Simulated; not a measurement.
# Nd3In3Mg3, PBE: a self-consistent calculation at fixed positions

Program: an electronic-structure code (development build), plane waves with its own PAW datasets. The cell is a known structure type with other elements put in, at an estimated volume. It was generated, and needn't be a real material.

## Input

Lengths are in Å, energies in eV and positions fractional. Keys for the starting density, mixing and convergence are left out.

```yaml
crystal:
  lattice:
    - [3.79915752, 6.58033163, 0.0]
    - [-3.79915752, 6.58033163, 0.0]
    - [0.0, 0.0, 4.62082967]
  atoms:
    - { symbol: Nd, position: [0.57308, 0.42692, 0.5], spin: 3.0 }
    - { symbol: Nd, position: [0.42692, 0.0, 0.5], spin: -3.0 }
    - { symbol: Nd, position: [0.0, 0.57308, 0.5], spin: 3.0 }
    - { symbol: In, position: [0.3333, 0.3334, 0.0] }
    - { symbol: In, position: [0.6667, 0.6666, 0.0] }
    - { symbol: In, position: [0.0, 0.0, 0.5] }
    - { symbol: Mg, position: [0.2443, 0.7557, 0.0] }
    - { symbol: Mg, position: [0.7557, 0.0, 0.0] }
    - { symbol: Mg, position: [0.0, 0.2443, 0.0] }
kpoints:
  mp_grid: { grid: [3, 3, 4], shift: [0.0, 0.0, 0.5] }
magnetization:
  spin_polarized: true
scf:
  occupations: { method: fermi_dirac, width: 0.0106 }
hamiltonian:
  pseudopotentials: { kind: paw }
  xc: pbe
basis:
  ecutwfc: 420
```

## Result

- Free energy: -44561.0213 eV per cell, -4951.2246 eV per atom (its zero depends on the PAW datasets)
- Energy extrapolated to zero smearing: -44561.0199 eV per cell
- Valence electrons: 111
- k-points at the start of the run: 8
- Spin: collinear
- Total spin moment of the cell: about 3.2 μB

Electrons near each atom are the smooth valence density's integral over a sphere (radii in Å: Nd 1.40, In 1.40, Mg 1.40). The spheres may overlap, only waves up to 11 Å⁻¹ are summed, and the values aren't ionic charges. The spin moments are the program's own, from other spheres that don't overlap.

| Atom | Electrons | Spin moment, μB |
|---|---|---|
| Nd 1 | 11.53 | 3.29 |
| Nd 2 | 11.53 | -3.35 |
| Nd 3 | 11.53 | 3.29 |
| In 4 | 11.67 | -0.01 |
| In 5 | 11.67 | -0.01 |
| In 6 | 11.62 | -0.01 |
| Mg 7 | 8.98 | -0.01 |
| Mg 8 | 8.98 | -0.01 |
| Mg 9 | 8.98 | -0.01 |

Long-wave Fourier components of the smooth valence density, as its integral over the cell times exp(-iG·r), in electrons:

| h k l | d, Å | Re | Im |
|---|---|---|---|
| 0 1 0 | 6.580 | 0.45 | 0.00 |
| 1 0 0 | 6.580 | 0.47 | 0.00 |
| 1 1 0 | 6.580 | 0.47 | 0.00 |
| 0 0 1 | 4.621 | 5.89 | 0.00 |
| 1 2 0 | 3.799 | 10.2 | 0.97 |
| 1 -1 0 | 3.799 | 10.2 | 0.97 |
| 2 1 0 | 3.799 | 10.2 | -0.96 |
| 0 1 1 | 3.782 | -3.13 | 0.00 |
| 0 1 -1 | 3.782 | -3.13 | 0.00 |
| 1 0 1 | 3.782 | -3.12 | 0.00 |
| 1 0 -1 | 3.782 | -3.12 | 0.00 |
| 1 1 1 | 3.782 | -3.12 | 0.00 |
| 1 1 -1 | 3.782 | -3.12 | 0.00 |
| 0 2 0 | 3.290 | 8.74 | 0.00 |

This state isn't known to be the ground state. An open f shell has many self-consistent states, and a run often ends in a higher one.
